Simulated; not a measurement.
# Pd4Mo2, PBE: a self-consistent calculation at fixed positions

Program: an electronic-structure code (development build), plane waves with its own PAW datasets. The cell is a known structure type with other elements put in, then strained and with its atoms displaced. It was generated, and needn't be a real material.

## Input

Lengths are in Å, energies in eV and positions fractional. Keys for the starting density, mixing and convergence are left out.

```yaml
crystal:
  lattice:
    - [0.011159, 3.39799, 3.37109]
    - [3.352017, -0.013126, 3.395374]
    - [3.364692, 3.434949, -0.025801]
  atoms:
    - { symbol: Pd, position: [0.623517, 0.619274, 0.637571] }
    - { symbol: Pd, position: [0.132889, 0.597465, 0.630803] }
    - { symbol: Pd, position: [0.598951, 0.64169, 0.132604] }
    - { symbol: Pd, position: [0.605683, 0.154413, 0.639728] }
    - { symbol: Mo, position: [0.011336, 0.985303, 0.986563] }
    - { symbol: Mo, position: [0.246541, 0.24317, 0.272134] }
kpoints:
  mp_grid: { grid: [5, 5, 5], shift: [0.5, 0.5, 0.0] }
magnetization:
  spin_polarized: false
scf:
  occupations: { method: fermi_dirac, width: 0.0156 }
  lower_state_search: "off"
hamiltonian:
  pseudopotentials: { kind: paw }
  xc: pbe
basis:
  ecutwfc: 420
```

## Result

- Free energy: -37797.4422 eV per cell, -6299.5737 eV per atom (its zero depends on the PAW datasets)
- Energy extrapolated to zero smearing: -37797.4416 eV per cell
- Valence electrons: 100
- k-points at the start of the run: 63
- Spin: not polarised

Electrons near each atom are the smooth valence density's integral over a sphere (radii in Å: Pd 1.40, Mo 1.40). The spheres may overlap, only waves up to 11 Å⁻¹ are summed, and the values aren't ionic charges.

| Atom | Electrons |
|---|---|
| Pd 1 | 18.33 |
| Pd 2 | 18.41 |
| Pd 3 | 18.26 |
| Pd 4 | 18.40 |
| Mo 5 | 12.71 |
| Mo 6 | 12.74 |

Long-wave Fourier components of the smooth valence density, as its integral over the cell times exp(-iG·r), in electrons:

| h k l | d, Å | Re | Im |
|---|---|---|---|
| 0 0 1 | 3.943 | -9.55 | 12.2 |
| 0 1 0 | 3.924 | -12.2 | 7.84 |
| 1 1 1 | 3.904 | -9.16 | -8.37 |
| 1 0 0 | 3.887 | -12.7 | 5.53 |
| 1 0 1 | 3.423 | -0.85 | 1.06 |
| 1 1 0 | 3.396 | 0.58 | -0.47 |
| 0 1 1 | 3.353 | 6.44 | 1.86 |
| 0 1 -1 | 2.429 | 11.5 | 5.61 |
| 1 1 2 | 2.404 | 11.2 | -0.56 |
| 2 1 1 | 2.393 | 11.4 | 1.06 |
| 1 -1 0 | 2.387 | 11.8 | 0.41 |
| 1 0 -1 | 2.386 | 11.3 | 0.98 |
| 1 2 1 | 2.385 | 11.6 | 5.58 |
| 1 0 2 | 2.071 | 16.7 | 15.7 |

This state isn't known to be the ground state.
